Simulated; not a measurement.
# Tl2Na2, a composed functional: a self-consistent calculation at fixed positions

Program: an electronic-structure code (development build), plane waves with its own PAW datasets. The cell is a known structure type with other elements put in, at an estimated volume, with no exact symmetry. It was generated, and needn't be a real material.

## Input

Lengths are in Å, energies in eV and positions fractional. Keys for the starting density, mixing and convergence are left out.

```yaml
crystal:
  lattice:
    - [0.01310568, 3.6495377, 3.61936531]
    - [3.63691112, 7.554e-05, 3.63239644]
    - [3.61926392, 3.64492064, 0.01772274]
  atoms:
    - { symbol: Tl, position: [0.520657, 0.505975, 0.494423] }
    - { symbol: Tl, position: [0.764422, 0.754485, 0.740567] }
    - { symbol: Na, position: [0.986609, 0.98228, 0.005391] }
    - { symbol: Na, position: [0.251407, 0.273669, 0.248548] }
kpoints:
  mp_grid: { grid: [4, 4, 4], shift: [0.5, 0.0, 0.0] }
magnetization:
  spin_polarized: false
scf:
  occupations: { method: fermi_dirac }
  lower_state_search: "off"
hamiltonian:
  pseudopotentials: { kind: paw }
  xc: { exchange: pbe, correlation: pbe }
basis:
  ecutwfc: 420
```

## Result

- Free energy: -25861.3560 eV per cell, -6465.3390 eV per atom (its zero depends on the PAW datasets)
- Energy extrapolated to zero smearing: -25861.3360 eV per cell
- Valence electrons: 44
- k-points at the start of the run: 32
- Spin: not polarised

Electrons near each atom are the smooth valence density's integral over a sphere (radii in Å: Tl 1.40, Na 1.40). The spheres may overlap, only waves up to 11 Å⁻¹ are summed, and the values aren't ionic charges.

| Atom | Electrons |
|---|---|
| Tl 1 | 11.35 |
| Tl 2 | 11.35 |
| Na 3 | 8.34 |
| Na 4 | 8.33 |

Long-wave Fourier components of the smooth valence density, as its integral over the cell times exp(-iG·r), in electrons:

| h k l | d, Å | Re | Im |
|---|---|---|---|
| 1 1 1 | 4.202 | -1.26 | 0.56 |
| 0 1 0 | 4.202 | -2.67 | 3.04 |
| 1 0 0 | 4.181 | -0.95 | 3.55 |
| 0 0 1 | 4.174 | -2.24 | 1.17 |
| 1 0 1 | 3.647 | -0.04 | -0.18 |
| 0 1 1 | 3.621 | 0.05 | 1.27 |
| 1 1 0 | 3.617 | -0.11 | 2.10 |
| 1 -1 0 | 2.571 | 23.7 | -0.19 |
| 1 2 1 | 2.570 | 23.1 | -1.60 |
| 2 1 1 | 2.570 | 23.2 | -1.79 |
| 1 1 2 | 2.568 | 23.5 | -0.62 |
| 0 1 -1 | 2.567 | 23.5 | -0.98 |
| 1 0 -1 | 2.548 | 23.4 | -1.15 |
| 2 1 2 | 2.198 | 0.79 | 1.01 |

This state isn't known to be the ground state.
